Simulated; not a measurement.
# Ag4S12Ta4, r2SCAN: a self-consistent calculation at fixed positions

Program: an electronic-structure code (development build), plane waves with its own PAW datasets. The cell is strained, with displaced atoms. It was generated, and needn't be a real material.

## Input

Lengths are in Å, energies in eV and positions fractional. Keys for the starting density, mixing and convergence are left out.

```yaml
crystal:
  lattice:
    - [6.639913, 0.006604, 0.158557]
    - [1.653101, -7.008576, 0.058208]
    - [3.13797, 0.023768, -7.723965]
  atoms:
    - { symbol: Ag, position: [0.134219, 0.006767, 0.722774] }
    - { symbol: Ag, position: [0.646977, 0.027343, 0.740344] }
    - { symbol: Ag, position: [0.382169, 0.012754, 0.232948] }
    - { symbol: Ag, position: [0.896665, 0.006594, 0.239049] }
    - { symbol: S, position: [0.439844, 0.225439, 0.003023] }
    - { symbol: S, position: [0.942693, 0.19847, 0.014786] }
    - { symbol: S, position: [0.308353, 0.768336, 0.511754] }
    - { symbol: S, position: [0.789636, 0.7862, 0.516141] }
    - { symbol: S, position: [0.392873, 0.685955, 0.842306] }
    - { symbol: S, position: [0.929625, 0.615944, 0.850637] }
    - { symbol: S, position: [0.499108, 0.351982, 0.345653] }
    - { symbol: S, position: [0.006578, 0.346247, 0.326901] }
    - { symbol: Ta, position: [0.126238, 0.482277, 0.010208] }
    - { symbol: Ta, position: [0.627651, 0.481871, 0.012401] }
    - { symbol: Ta, position: [0.120054, 0.539054, 0.498709] }
    - { symbol: Ta, position: [0.621378, 0.528592, 0.512603] }
    - { symbol: S, position: [0.241025, 0.702616, 0.174743] }
    - { symbol: S, position: [0.756125, 0.66338, 0.185775] }
    - { symbol: S, position: [0.313555, 0.326518, 0.710486] }
    - { symbol: S, position: [0.836504, 0.349009, 0.681451] }
kpoints:
  mp_grid: { grid: [3, 3, 3], shift: [0.5, 0.0, 0.0] }
magnetization:
  spin_polarized: false
scf:
  occupations: { method: fermi_dirac }
  lower_state_search: "off"
hamiltonian:
  pseudopotentials: { kind: paw }
  xc: r2scan
basis:
  ecutwfc: 500
```

## Result

- Free energy: -81075.6899 eV per cell, -4053.7845 eV per atom (its zero depends on the PAW datasets)
- Energy extrapolated to zero smearing: -81075.6602 eV per cell
- Valence electrons: 200
- k-points at the start of the run: 14
- Spin: not polarised

Electrons near each atom are the smooth valence density's integral over a sphere (radii in Å: Ag 1.40, S 1.32, Ta 1.40). The spheres may overlap, only waves up to 11 Å⁻¹ are summed, and the values aren't ionic charges.

| Atom | Electrons |
|---|---|
| Ag 1 | 18.04 |
| Ag 2 | 18.03 |
| Ag 3 | 18.01 |
| Ag 4 | 18.14 |
| S 5 | 5.63 |
| S 6 | 5.57 |
| S 7 | 5.70 |
| S 8 | 5.59 |
| S 9 | 5.40 |
| S 10 | 5.73 |
| S 11 | 5.50 |
| S 12 | 5.48 |
| Ta 13 | 11.47 |
| Ta 14 | 11.18 |
| Ta 15 | 11.26 |
| Ta 16 | 11.31 |
| S 17 | 5.43 |
| S 18 | 5.49 |
| S 19 | 5.38 |
| S 20 | 5.48 |

Long-wave Fourier components of the smooth valence density, as its integral over the cell times exp(-iG·r), in electrons:

| h k l | d, Å | Re | Im |
|---|---|---|---|
| 0 0 1 | 7.797 | 0.59 | -0.63 |
| 0 1 0 | 7.010 | 8.12 | -3.12 |
| 1 0 0 | 6.064 | 3.34 | -1.62 |
| 1 0 1 | 5.875 | -1.82 | -1.62 |
| 0 1 -1 | 5.227 | -3.09 | -9.78 |
| 0 1 1 | 5.199 | 1.67 | -10.5 |
| 1 1 0 | 5.173 | 3.12 | -0.30 |
| 1 1 1 | 5.042 | -4.02 | 1.77 |
| 1 -1 0 | 4.162 | -1.57 | -2.42 |
| 1 0 -1 | 4.141 | 0.77 | 0.32 |
| 1 -1 1 | 4.106 | -3.68 | -2.67 |
| 1 0 2 | 3.964 | -2.76 | -1.04 |
| 0 0 2 | 3.898 | -26.1 | -14.4 |
| 1 1 -1 | 3.827 | 0.03 | -0.25 |

This state isn't known to be the ground state.
